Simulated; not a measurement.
# HoC3, a composed functional: a self-consistent calculation at fixed positions

Program: an electronic-structure code (development build), plane waves with its own PAW datasets. The cell is a known structure type with other elements put in, at an estimated volume. It was generated, and needn't be a real material.

## Input

Lengths are in Å, energies in eV and positions fractional. Keys for the starting density, mixing and convergence are left out.

```yaml
crystal:
  lattice:
    - [3.58934304, 0.0, 0.0]
    - [0.0, 3.58934304, 0.0]
    - [0.0, 0.0, 3.58934304]
  atoms:
    - { symbol: Ho, position: [0.0, 0.0, 0.0], spin: 4.0 }
    - { symbol: C, position: [0.0, 0.5, 0.5] }
    - { symbol: C, position: [0.5, 0.0, 0.5] }
    - { symbol: C, position: [0.5, 0.5, 0.0] }
kpoints:
  mp_grid: { grid: [5, 5, 5], shift: [0, 0, 0] }
magnetization:
  spin_polarized: true
scf:
  occupations: { method: fermi_dirac, width: 0.0478 }
hamiltonian:
  pseudopotentials: { kind: paw }
  xc: { exchange: pbe, correlation: pbe, exx: { coeff: 0.351 } }
basis:
  ecutwfc: 420
```

## Result

- Free energy: -12060.6580 eV per cell, -3015.1645 eV per atom (its zero depends on the PAW datasets)
- Energy extrapolated to zero smearing: -12060.6580 eV per cell
- Valence electrons: 33
- k-points at the start of the run: 10
- Spin: collinear
- Total spin moment of the cell: about 3.9 μB

Electrons near each atom are the smooth valence density's integral over a sphere (radii in Å: Ho 1.40, C 1.06). The spheres may overlap, only waves up to 11 Å⁻¹ are summed, and the values aren't ionic charges. The spin moments are the program's own, from other spheres that don't overlap.

| Atom | Electrons | Spin moment, μB |
|---|---|---|
| Ho 1 | 19.03 | 4.00 |
| C 2 | 3.26 | 0.47 |
| C 3 | 3.27 | -0.60 |
| C 4 | 3.25 | 0.05 |

Long-wave Fourier components of the smooth valence density, as its integral over the cell times exp(-iG·r), in electrons:

| h k l | d, Å | Re | Im |
|---|---|---|---|
| 0 0 1 | 3.589 | 12.4 | 0.00 |
| 0 1 0 | 3.589 | 12.4 | 0.00 |
| 1 0 0 | 3.589 | 12.4 | 0.00 |
| 0 1 1 | 2.538 | 9.96 | 0.00 |
| 0 1 -1 | 2.538 | 9.96 | 0.00 |
| 1 0 1 | 2.538 | 9.98 | 0.00 |
| 1 0 -1 | 2.538 | 9.98 | 0.00 |
| 1 1 0 | 2.538 | 9.91 | 0.00 |
| 1 -1 0 | 2.538 | 9.92 | 0.00 |
| 1 1 1 | 2.072 | 13.1 | 0.00 |
| 1 1 -1 | 2.072 | 13.1 | 0.00 |
| 1 -1 1 | 2.072 | 13.1 | 0.00 |
| 1 -1 -1 | 2.072 | 13.1 | 0.00 |
| 0 0 2 | 1.795 | 10.2 | 0.00 |

This state isn't known to be the ground state. An open f shell has many self-consistent states, and a run often ends in a higher one.
